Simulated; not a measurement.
# Sc2Mg2O2C2, PBE: a self-consistent calculation at fixed positions

Program: an electronic-structure code (development build), plane waves with its own PAW datasets. The cell is a known structure type with other elements put in, at an estimated volume. It was generated, and needn't be a real material.

## Input

Lengths are in Å, energies in eV and positions fractional. Keys for the starting density, mixing and convergence are left out.

```yaml
crystal:
  lattice:
    - [1.645431, 2.849964, 0.0]
    - [-1.645431, 2.849964, 0.0]
    - [0.0, -1.899976, 10.134017]
  atoms:
    - { symbol: Sc, position: [0.0, 0.0, 0.0] }
    - { symbol: Sc, position: [0.5, 0.5, 0.5] }
    - { symbol: Mg, position: [0.73919, 0.73919, 0.21757] }
    - { symbol: Mg, position: [0.26081, 0.26081, 0.78243] }
    - { symbol: O, position: [0.19972, 0.19972, 0.59916] }
    - { symbol: O, position: [0.80028, 0.80028, 0.40084] }
    - { symbol: C, position: [0.61816, 0.61816, 0.85448] }
    - { symbol: C, position: [0.38184, 0.38184, 0.14552] }
kpoints:
  mp_grid: { grid: [6, 6, 2], shift: [0.0, 0.0, 0.0] }
magnetization:
  spin_polarized: false
scf:
  occupations: { method: fermi_dirac }
  lower_state_search: "off"
hamiltonian:
  pseudopotentials: { kind: paw }
  xc: pbe
basis:
  ecutwfc: 420
```

## Result

- Free energy: -9759.6955 eV per cell, -1219.9619 eV per atom (its zero depends on the PAW datasets)
- Energy extrapolated to zero smearing: -9759.6386 eV per cell
- Valence electrons: 62
- k-points at the start of the run: 26
- Spin: not polarised

Electrons near each atom are the smooth valence density's integral over a sphere (radii in Å: Sc 1.40, Mg 1.40, O 0.95, C 1.06). The spheres may overlap, only waves up to 11 Å⁻¹ are summed, and the values aren't ionic charges.

| Atom | Electrons |
|---|---|
| Sc 1 | 9.85 |
| Sc 2 | 9.89 |
| Mg 3 | 10.18 |
| Mg 4 | 10.18 |
| O 5 | 5.77 |
| O 6 | 5.77 |
| C 7 | 3.74 |
| C 8 | 3.74 |

Long-wave Fourier components of the smooth valence density, as its integral over the cell times exp(-iG·r), in electrons:

| h k l | d, Å | Re | Im |
|---|---|---|---|
| 0 0 1 | 10.134 | -0.91 | 0.00 |
| 0 0 2 | 5.067 | 3.45 | 0.00 |
| 0 0 3 | 3.378 | -10.9 | 0.00 |
| 0 1 0 | 2.837 | -1.52 | 0.00 |
| 1 0 0 | 2.837 | -1.52 | 0.00 |
| 1 1 -1 | 2.837 | -1.52 | 0.00 |
| 0 1 -1 | 2.801 | -8.46 | 0.00 |
| 1 0 -1 | 2.801 | -8.46 | 0.00 |
| 1 1 0 | 2.801 | -8.46 | 0.00 |
| 0 1 1 | 2.668 | 22.8 | 0.00 |
| 1 0 1 | 2.668 | 22.8 | 0.00 |
| 1 1 -2 | 2.668 | 22.8 | 0.00 |
| 0 1 -2 | 2.581 | 7.18 | 0.00 |
| 1 0 -2 | 2.581 | 7.18 | 0.00 |

This state isn't known to be the ground state.
